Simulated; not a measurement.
# Cs2Gd2Zn2Se6, r2SCAN: a self-consistent calculation at fixed positions

Program: an electronic-structure code (development build), plane waves with its own PAW datasets. The cell is strained, with displaced atoms. It was generated, and needn't be a real material.

## Input

Lengths are in Å, energies in eV and positions fractional. Keys for the starting density, mixing and convergence are left out.

```yaml
crystal:
  lattice:
    - [4.309218, -0.020289, 0.025678]
    - [2.192976, -8.070051, -0.070118]
    - [-0.067817, -0.11586, -11.258654]
  atoms:
    - { symbol: Cs, position: [0.701948, 0.526759, 0.756908] }
    - { symbol: Cs, position: [0.283753, 0.482097, 0.219837] }
    - { symbol: Gd, position: [0.029904, 0.017154, 0.020008] }
    - { symbol: Gd, position: [0.996934, 0.987435, 0.511688] }
    - { symbol: Zn, position: [0.534965, 0.080225, 0.755267] }
    - { symbol: Zn, position: [0.433515, 0.913182, 0.252309] }
    - { symbol: Se, position: [0.359879, 0.230846, 0.917219] }
    - { symbol: Se, position: [0.634633, 0.726466, 0.446287] }
    - { symbol: Se, position: [0.578612, 0.762535, 0.059173] }
    - { symbol: Se, position: [0.365915, 0.225518, 0.547923] }
    - { symbol: Se, position: [0.976469, 0.922112, 0.745027] }
    - { symbol: Se, position: [0.986504, 0.120699, 0.254742] }
kpoints:
  mp_grid: { grid: [4, 3, 2], shift: [0.0, 0.0, 0.5] }
magnetization:
  spin_polarized: false
scf:
  occupations: { method: gaussian, width: 0.0991 }
  lower_state_search: standard
hamiltonian:
  pseudopotentials: { kind: paw }
  xc: r2scan
basis:
  ecutwfc: 500
```

## Result

- Free energy: -69584.5301 eV per cell, -5798.7108 eV per atom (its zero depends on the PAW datasets)
- Energy extrapolated to zero smearing: -69584.5035 eV per cell
- Valence electrons: 174
- k-points at the start of the run: 12
- Spin: not polarised

Electrons near each atom are the smooth valence density's integral over a sphere (radii in Å: Cs 1.40, Gd 1.40, Zn 1.40, Se 1.40). The spheres may overlap, only waves up to 11 Å⁻¹ are summed, and the values aren't ionic charges.

| Atom | Electrons |
|---|---|
| Cs 1 | 6.68 |
| Cs 2 | 6.68 |
| Gd 3 | 15.77 |
| Gd 4 | 15.73 |
| Zn 5 | 11.83 |
| Zn 6 | 11.30 |
| Se 7 | 15.19 |
| Se 8 | 14.95 |
| Se 9 | 15.08 |
| Se 10 | 15.03 |
| Se 11 | 15.47 |
| Se 12 | 15.21 |

Long-wave Fourier components of the smooth valence density, as its integral over the cell times exp(-iG·r), in electrons:

| h k l | d, Å | Re | Im |
|---|---|---|---|
| 0 0 1 | 11.256 | -0.52 | 0.79 |
| 0 1 0 | 8.058 | 64.5 | -2.87 |
| 0 1 1 | 6.617 | 13.8 | 1.57 |
| 0 1 -1 | 6.489 | -13.2 | -5.51 |
| 0 0 2 | 5.628 | 8.17 | -3.22 |
| 0 1 2 | 4.660 | 5.30 | -0.61 |
| 0 1 -2 | 4.570 | -5.73 | 9.41 |
| 1 1 0 | 4.173 | -2.91 | -11.2 |
| 1 0 0 | 4.153 | -6.15 | -5.00 |
| 0 2 0 | 4.029 | 1.93 | -11.7 |
| 1 1 -1 | 3.921 | 34.7 | -0.25 |
| 1 0 -1 | 3.918 | -0.07 | -4.69 |
| 1 1 1 | 3.904 | -32.7 | -10.4 |
| 1 0 1 | 3.875 | -5.63 | -7.37 |

This state isn't known to be the ground state.
